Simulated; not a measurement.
# H2O2CuC2, a composed functional: a self-consistent calculation at fixed positions

Program: an electronic-structure code (development build), plane waves with its own PAW datasets. The cell is a known structure type with other elements put in, at an estimated volume. It was generated, and needn't be a real material.

## Input

Lengths are in Å, energies in eV and positions fractional. Keys for the starting density, mixing and convergence are left out.

```yaml
crystal:
  lattice:
    - [2.68007173, 0.0, 0.0]
    - [-1.34003586, 2.32101415, 0.0]
    - [0.0, 0.0, 28.48778349]
  atoms:
    - { symbol: H, position: [0.66667, 0.33333, 0.38533] }
    - { symbol: O, position: [0.66667, 0.33333, 0.41826] }
    - { symbol: Cu, position: [0.0, 0.0, 0.45852] }
    - { symbol: O, position: [0.33333, 0.66667, 0.49822] }
    - { symbol: H, position: [0.33333, 0.66667, 0.53125] }
    - { symbol: C, position: [0.33333, 0.66667, 0.61751] }
    - { symbol: C, position: [0.66667, 0.33333, 0.6175] }
kpoints:
  mp_grid: { grid: [8, 8, 1], shift: [0.0, 0.0, 0.5] }
magnetization:
  spin_polarized: false
scf:
  occupations: { method: gaussian, width: 0.0199 }
  lower_state_search: "off"
hamiltonian:
  pseudopotentials: { kind: paw }
  xc: { exchange: r2scan, correlation: pbe }
basis:
  ecutwfc: 500
```

## Result

- Free energy: -8299.5014 eV per cell, -1185.6431 eV per atom (its zero depends on the PAW datasets)
- Energy extrapolated to zero smearing: -8299.5000 eV per cell
- Valence electrons: 41
- k-points at the start of the run: 10
- Spin: not polarised

Electrons near each atom are the smooth valence density's integral over a sphere (radii in Å: H 0.66, O 0.95, Cu 1.40, C 1.06). The spheres may overlap, only waves up to 11 Å⁻¹ are summed, and the values aren't ionic charges.

| Atom | Electrons |
|---|---|
| H 1 | 1.13 |
| O 2 | 6.00 |
| Cu 3 | 20.03 |
| O 4 | 6.00 |
| H 5 | 1.12 |
| C 6 | 4.19 |
| C 7 | 4.19 |

Long-wave Fourier components of the smooth valence density, as its integral over the cell times exp(-iG·r), in electrons:

| h k l | d, Å | Re | Im |
|---|---|---|---|
| 0 0 1 | 28.488 | -37.1 | -2.98 |
| 0 0 2 | 14.244 | 27.0 | 7.37 |
| 0 0 3 | 9.496 | -14.8 | -13.3 |
| 0 0 4 | 7.122 | 4.84 | 19.2 |
| 0 0 5 | 5.698 | 0.57 | -22.7 |
| 0 0 6 | 4.748 | -1.68 | 22.1 |
| 0 0 7 | 4.070 | 0.67 | -17.6 |
| 0 0 8 | 3.561 | -0.03 | 10.8 |
| 0 0 9 | 3.165 | 1.16 | -4.22 |
| 0 0 10 | 2.849 | -3.83 | -0.13 |
| 0 0 11 | 2.590 | 6.77 | 1.75 |
| 0 0 12 | 2.374 | -8.61 | -1.49 |
| 0 1 0 | 2.321 | 7.02 | 0.00 |
| 1 0 0 | 2.321 | 7.02 | 0.00 |

This state isn't known to be the ground state.
